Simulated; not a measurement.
# Sc2Si2O7, r2SCAN: a self-consistent calculation at fixed positions

Program: an electronic-structure code (development build), plane waves with its own PAW datasets. The cell is strained, with displaced atoms. It was generated, and needn't be a real material.

## Input

Lengths are in Å, energies in eV and positions fractional. Keys for the starting density, mixing and convergence are left out.

```yaml
crystal:
  lattice:
    - [3.206547, 4.217997, 0.03535]
    - [3.198209, -4.211623, -0.013335]
    - [1.035767, -0.025146, -4.545545]
  atoms:
    - { symbol: Sc, position: [0.331664, 0.716156, 0.489184] }
    - { symbol: Sc, position: [0.691829, 0.282423, 0.512143] }
    - { symbol: Si, position: [0.19631, 0.211821, 0.112767] }
    - { symbol: Si, position: [0.786215, 0.795468, 0.926084] }
    - { symbol: O, position: [0.009102, 0.024859, 0.017391] }
    - { symbol: O, position: [0.414383, 0.412004, 0.780108] }
    - { symbol: O, position: [0.627446, 0.607652, 0.23955] }
    - { symbol: O, position: [0.385504, 0.112489, 0.246042] }
    - { symbol: O, position: [0.87718, 0.606196, 0.728517] }
    - { symbol: O, position: [0.588021, 0.891627, 0.753756] }
    - { symbol: O, position: [0.096745, 0.391849, 0.258814] }
kpoints:
  mp_grid: { grid: [4, 4, 4], shift: [0.5, 0.0, 0.5] }
magnetization:
  spin_polarized: false
scf:
  occupations: { method: gaussian, width: 0.0122 }
  lower_state_search: "off"
hamiltonian:
  pseudopotentials: { kind: paw }
  xc: r2scan
basis:
  ecutwfc: 500
```

## Result

- Free energy: -9552.5679 eV per cell, -868.4153 eV per atom (its zero depends on the PAW datasets)
- Energy extrapolated to zero smearing: -9552.5679 eV per cell
- Valence electrons: 72
- k-points at the start of the run: 32
- Spin: not polarised

Electrons near each atom are the smooth valence density's integral over a sphere (radii in Å: Sc 1.40, Si 1.40, O 0.95). The spheres may overlap, only waves up to 11 Å⁻¹ are summed, and the values aren't ionic charges.

| Atom | Electrons |
|---|---|
| Sc 1 | 9.71 |
| Sc 2 | 9.73 |
| Si 3 | 10.46 |
| Si 4 | 8.00 |
| O 5 | 6.26 |
| O 6 | 5.82 |
| O 7 | 5.92 |
| O 8 | 6.07 |
| O 9 | 5.89 |
| O 10 | 5.99 |
| O 11 | 6.06 |

Long-wave Fourier components of the smooth valence density, as its integral over the cell times exp(-iG·r), in electrons:

| h k l | d, Å | Re | Im |
|---|---|---|---|
| 1 0 0 | 5.031 | -9.49 | 1.30 |
| 0 1 0 | 5.010 | -6.28 | -0.57 |
| 0 0 1 | 4.549 | -6.84 | -1.06 |
| 1 -1 0 | 4.215 | 2.54 | 0.56 |
| 0 1 1 | 3.722 | 0.81 | -2.07 |
| 1 0 1 | 3.700 | 1.09 | -3.68 |
| 1 1 0 | 3.125 | -1.06 | -3.98 |
| 1 0 -1 | 3.122 | 16.5 | 1.24 |
| 1 -1 -1 | 3.110 | 17.5 | 1.16 |
| 0 1 -1 | 3.098 | 14.3 | -0.38 |
| 1 -1 1 | 3.074 | 17.7 | -0.95 |
| 1 1 1 | 2.887 | -16.0 | 1.77 |
| 2 -1 0 | 2.567 | 8.64 | 0.02 |
| 1 -2 0 | 2.558 | 5.40 | 0.50 |

This state isn't known to be the ground state.
